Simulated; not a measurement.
# Pt2Sm, PBE: a self-consistent calculation at fixed positions

Program: an electronic-structure code (development build), plane waves with its own PAW datasets. The cell is a known structure type with other elements put in, then strained and with its atoms displaced. It was generated, and needn't be a real material.

## Input

Lengths are in Å, energies in eV and positions fractional. Keys for the starting density, mixing and convergence are left out.

```yaml
crystal:
  lattice:
    - [-0.007516, 0.106642, 4.245373]
    - [2.996217, 0.008353, -0.005329]
    - [1.514479, 4.480137, -2.011192]
  atoms:
    - { symbol: Pt, position: [0.33337, 0.677735, 0.681914] }
    - { symbol: Pt, position: [0.670394, 0.353454, 0.319576] }
    - { symbol: Sm, position: [0.000861, 0.008352, 0.986477] }
kpoints:
  mp_grid: { grid: [5, 6, 4], shift: [0.0, 0.0, 0.5] }
magnetization:
  spin_polarized: false
scf:
  occupations: { method: fermi_dirac }
  lower_state_search: "off"
hamiltonian:
  pseudopotentials: { kind: paw }
  xc: pbe
basis:
  ecutwfc: 420
```

## Result

- Free energy: -33288.2952 eV per cell, -11096.0984 eV per atom (its zero depends on the PAW datasets)
- Energy extrapolated to zero smearing: -33287.9471 eV per cell
- Valence electrons: 52
- k-points at the start of the run: 60
- Spin: not polarised

Electrons near each atom are the smooth valence density's integral over a sphere (radii in Å: Pt 1.40, Sm 1.40). The spheres may overlap, only waves up to 11 Å⁻¹ are summed, and the values aren't ionic charges.

| Atom | Electrons |
|---|---|
| Pt 1 | 16.93 |
| Pt 2 | 16.90 |
| Sm 3 | 13.93 |

Long-wave Fourier components of the smooth valence density, as its integral over the cell times exp(-iG·r), in electrons:

| h k l | d, Å | Re | Im |
|---|---|---|---|
| 0 0 1 | 4.525 | -0.19 | 1.06 |
| 1 0 0 | 3.917 | -2.22 | 0.10 |
| 1 0 -1 | 3.768 | -4.78 | -0.85 |
| 0 1 1 | 2.849 | -3.18 | 1.45 |
| 0 1 0 | 2.840 | -2.59 | 0.63 |
| 1 0 1 | 2.519 | 24.9 | 0.27 |
| 1 -1 -1 | 2.451 | 24.1 | 1.31 |
| 1 1 0 | 2.443 | 24.0 | -2.28 |
| 1 0 -2 | 2.402 | 23.0 | -1.19 |
| 0 0 2 | 2.263 | -4.09 | 1.15 |
| 1 1 1 | 2.180 | -0.81 | 0.93 |
| 1 -1 0 | 2.178 | -1.27 | -0.34 |
| 1 -1 -2 | 2.134 | 0.67 | -1.17 |
| 0 1 2 | 2.132 | 19.5 | -0.85 |

This state isn't known to be the ground state.
